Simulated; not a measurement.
# LuBiO4Br, a composed functional: a self-consistent calculation at fixed positions

Program: an electronic-structure code (development build), plane waves with its own PAW datasets. The cell is a crystal's, with a point defect. It was generated, and needn't be a real material.

## Input

Lengths are in Å, energies in eV and positions fractional. Keys for the starting density, mixing and convergence are left out.

```yaml
crystal:
  lattice:
    - [3.863338, 0.022408, 0.073367]
    - [0.022408, 3.947459, 0.030381]
    - [0.174211, 0.07214, 8.996672]
  atoms:
    - { symbol: Lu, position: [0.989435, 0.98581, 0.993431] }
    - { symbol: Bi, position: [0.515349, 0.464891, 0.739197] }
    - { symbol: O, position: [0.462261, 0.985263, 0.85283] }
    - { symbol: O, position: [0.020737, 0.450783, 0.845292] }
    - { symbol: O, position: [0.533337, 0.00976, 0.152496] }
    - { symbol: O, position: [0.968679, 0.533281, 0.143601] }
    - { symbol: Br, position: [0.001072, 0.007818, 0.495723] }
kpoints:
  mp_grid: { grid: [5, 5, 2], shift: [0.0, 0.0, 0.5] }
magnetization:
  spin_polarized: false
scf:
  occupations: { method: fermi_dirac }
  lower_state_search: "off"
hamiltonian:
  pseudopotentials: { kind: paw }
  xc: { exchange: r2scan, correlation: pbe }
basis:
  ecutwfc: 500
```

## Result

- Free energy: -32214.7332 eV per cell, -4602.1047 eV per atom (its zero depends on the PAW datasets)
- Energy extrapolated to zero smearing: -32214.5999 eV per cell
- Valence electrons: 71
- k-points at the start of the run: 25
- Spin: not polarised

Electrons near each atom are the smooth valence density's integral over a sphere (radii in Å: Lu 1.40, Bi 1.40, O 0.95, Br 1.40). The spheres may overlap, only waves up to 11 Å⁻¹ are summed, and the values aren't ionic charges.

| Atom | Electrons |
|---|---|
| Lu 1 | 22.93 |
| Bi 2 | 12.75 |
| O 3 | 5.77 |
| O 4 | 5.79 |
| O 5 | 5.33 |
| O 6 | 5.34 |
| Br 7 | 5.91 |

Long-wave Fourier components of the smooth valence density, as its integral over the cell times exp(-iG·r), in electrons:

| h k l | d, Å | Re | Im |
|---|---|---|---|
| 0 0 1 | 8.991 | 30.0 | 14.4 |
| 0 0 2 | 4.495 | 7.99 | 0.57 |
| 0 1 0 | 3.947 | 14.4 | -0.95 |
| 1 0 0 | 3.861 | 14.0 | 2.38 |
| 0 1 1 | 3.635 | 19.2 | -6.56 |
| 1 0 1 | 3.598 | 17.9 | -6.72 |
| 0 1 -1 | 3.594 | 12.4 | 10.3 |
| 1 0 -1 | 3.500 | 13.6 | 9.13 |
| 0 0 3 | 2.997 | -0.80 | -5.96 |
| 0 1 2 | 2.989 | 28.4 | 6.35 |
| 1 0 2 | 2.986 | 30.9 | 2.83 |
| 0 1 -2 | 2.944 | 25.7 | 0.34 |
| 1 0 -2 | 2.875 | 23.5 | -1.95 |
| 1 1 0 | 2.775 | 9.22 | 2.27 |

This state isn't known to be the ground state.
